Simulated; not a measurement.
# Fe3As3Hf3, PBE: a self-consistent calculation at fixed positions

Program: an electronic-structure code (development build), plane waves with its own PAW datasets. The cell is a known structure type with other elements put in, at an estimated volume. It was generated, and needn't be a real material.

## Input

Lengths are in Å, energies in eV and positions fractional. Keys for the starting density, mixing and convergence are left out.

```yaml
crystal:
  lattice:
    - [6.591859, 0.0, 0.0]
    - [-3.29593, 5.70872, 0.0]
    - [0.0, 0.0, 3.730089]
  atoms:
    - { symbol: Fe, position: [0.2557, 0.0, 0.0] }
    - { symbol: Fe, position: [0.7443, 0.7443, 0.0] }
    - { symbol: Fe, position: [0.0, 0.2557, 0.0] }
    - { symbol: As, position: [0.3333, 0.6667, 0.0] }
    - { symbol: As, position: [0.6667, 0.3333, 0.0] }
    - { symbol: As, position: [0.0, 0.0, 0.5] }
    - { symbol: Hf, position: [0.59, 0.0, 0.5] }
    - { symbol: Hf, position: [0.41, 0.41, 0.5] }
    - { symbol: Hf, position: [0.0, 0.59, 0.5] }
kpoints:
  mp_grid: { grid: [3, 3, 5], shift: [0.0, 0.0, 0.0] }
magnetization:
  spin_polarized: false
scf:
  occupations: { method: gaussian, width: 0.1507 }
  lower_state_search: "off"
hamiltonian:
  pseudopotentials: { kind: paw }
  xc: pbe
basis:
  ecutwfc: 420
```

## Result

- Free energy: -75179.4597 eV per cell, -8353.2733 eV per atom (its zero depends on the PAW datasets)
- Energy extrapolated to zero smearing: -75179.4008 eV per cell
- Valence electrons: 171
- k-points at the start of the run: 12
- Spin: not polarised

Electrons near each atom are the smooth valence density's integral over a sphere (radii in Å: Fe 1.40, As 1.40, Hf 1.40). The spheres may overlap, only waves up to 11 Å⁻¹ are summed, and the values aren't ionic charges.

| Atom | Electrons |
|---|---|
| Fe 1 | 15.87 |
| Fe 2 | 15.87 |
| Fe 3 | 15.87 |
| As 4 | 14.60 |
| As 5 | 14.60 |
| As 6 | 14.51 |
| Hf 7 | 24.07 |
| Hf 8 | 24.07 |
| Hf 9 | 24.07 |

Long-wave Fourier components of the smooth valence density, as its integral over the cell times exp(-iG·r), in electrons:

| h k l | d, Å | Re | Im |
|---|---|---|---|
| 0 1 0 | 5.709 | -2.30 | 0.00 |
| 1 0 0 | 5.709 | -2.30 | 0.00 |
| 1 -1 0 | 5.709 | -2.32 | 0.00 |
| 0 0 1 | 3.730 | -9.33 | 0.00 |
| 1 1 0 | 3.296 | -4.31 | 11.3 |
| 2 -1 0 | 3.296 | -4.31 | -11.3 |
| 1 -2 0 | 3.296 | -4.31 | 11.3 |
| 0 1 1 | 3.123 | 2.54 | 0.00 |
| 0 1 -1 | 3.123 | 2.54 | 0.00 |
| 1 0 1 | 3.123 | 2.54 | 0.00 |
| 1 0 -1 | 3.123 | 2.54 | 0.00 |
| 1 -1 1 | 3.123 | 2.53 | 0.00 |
| 1 -1 -1 | 3.123 | 2.53 | 0.00 |
| 0 2 0 | 2.854 | 19.9 | 0.00 |

This state isn't known to be the ground state.
